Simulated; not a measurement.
# Sc10Pb6, a composed functional: a self-consistent calculation at fixed positions

Program: an electronic-structure code (development build), plane waves with its own PAW datasets. The cell is a slab in vacuum. It was generated, and needn't be a real material.

## Input

Lengths are in Å, energies in eV and positions fractional. Keys for the starting density, mixing and convergence are left out.

```yaml
crystal:
  lattice:
    - [6.251098, 0.0, 0.0]
    - [-0.408317, 15.087866, 0.0]
    - [0.0, 0.0, 20.79456965]
  atoms:
    - { symbol: Sc, position: [0.037304, 0.659779, 0.53292329] }
    - { symbol: Sc, position: [0.527826, 0.017864, 0.53411032] }
    - { symbol: Sc, position: [0.06376, 0.020902, 0.54225413] }
    - { symbol: Sc, position: [0.476434, 0.693738, 0.54589212] }
    - { symbol: Pb, position: [0.226035, 0.157893, 0.47668957] }
    - { symbol: Pb, position: [0.778039, 0.852064, 0.58503383] }
    - { symbol: Pb, position: [0.250789, 0.552257, 0.45777087] }
    - { symbol: Pb, position: [0.755419, 0.045095, 0.40876056] }
    - { symbol: Pb, position: [0.263371, 0.82078, 0.50207153] }
    - { symbol: Pb, position: [0.75055, 0.639586, 0.41578722] }
    - { symbol: Sc, position: [0.228923, 0.468172, 0.5758831] }
    - { symbol: Sc, position: [0.737855, 0.856299, 0.42223958] }
    - { symbol: Sc, position: [0.274796, 0.213705, 0.59123944] }
    - { symbol: Sc, position: [0.720955, 0.227568, 0.49656455] }
    - { symbol: Sc, position: [0.243978, 0.359766, 0.43638262] }
    - { symbol: Sc, position: [0.709299, 0.47016, 0.47458471] }
kpoints:
  mp_grid: { grid: [3, 2, 1], shift: [0.0, 0.5, 0.0] }
magnetization:
  spin_polarized: false
scf:
  occupations: { method: fermi_dirac }
  lower_state_search: "off"
hamiltonian:
  pseudopotentials: { kind: paw }
  xc: { exchange: r2scan, correlation: pbe }
efield:
  axis: 3
  dipole_correction: true
  amplitude: 0.009
basis:
  ecutwfc: 500
```

## Result

- Free energy: -92906.5379 eV per cell, -5806.6586 eV per atom (its zero depends on the PAW datasets)
- Energy extrapolated to zero smearing: -92906.1983 eV per cell
- Valence electrons: 194
- k-points at the start of the run: 3
- Spin: not polarised

Electrons near each atom are the smooth valence density's integral over a sphere (radii in Å: Sc 1.40, Pb 1.40). The spheres may overlap, only waves up to 11 Å⁻¹ are summed, and the values aren't ionic charges.

| Atom | Electrons |
|---|---|
| Sc 1 | 9.53 |
| Sc 2 | 9.34 |
| Sc 3 | 9.41 |
| Sc 4 | 9.51 |
| Pb 5 | 12.30 |
| Pb 6 | 12.02 |
| Pb 7 | 12.28 |
| Pb 8 | 12.07 |
| Pb 9 | 12.20 |
| Pb 10 | 12.08 |
| Sc 11 | 9.27 |
| Sc 12 | 9.21 |
| Sc 13 | 9.39 |
| Sc 14 | 9.14 |
| Sc 15 | 9.24 |
| Sc 16 | 9.23 |

Long-wave Fourier components of the smooth valence density, as its integral over the cell times exp(-iG·r), in electrons:

| h k l | d, Å | Re | Im |
|---|---|---|---|
| 0 0 1 | 20.795 | -178 | -2.88 |
| 0 1 0 | 15.088 | 7.55 | 14.5 |
| 0 1 1 | 12.212 | -6.51 | -8.55 |
| 0 1 -1 | 12.212 | -5.66 | -17.2 |
| 0 0 2 | 10.397 | 136 | 4.61 |
| 0 1 2 | 8.561 | 4.51 | 0.03 |
| 0 1 -2 | 8.561 | 0.56 | 17.2 |
| 0 2 0 | 7.544 | 5.15 | -17.4 |
| 0 2 1 | 7.092 | -10.3 | 9.66 |
| 0 2 -1 | 7.092 | 1.58 | 23.4 |
| 0 0 3 | 6.931 | -81.2 | -4.53 |
| 0 1 3 | 6.299 | -4.08 | 9.53 |
| 0 1 -3 | 6.299 | 6.27 | -15.8 |
| 1 0 0 | 6.249 | -2.14 | -5.60 |

This state isn't known to be the ground state.
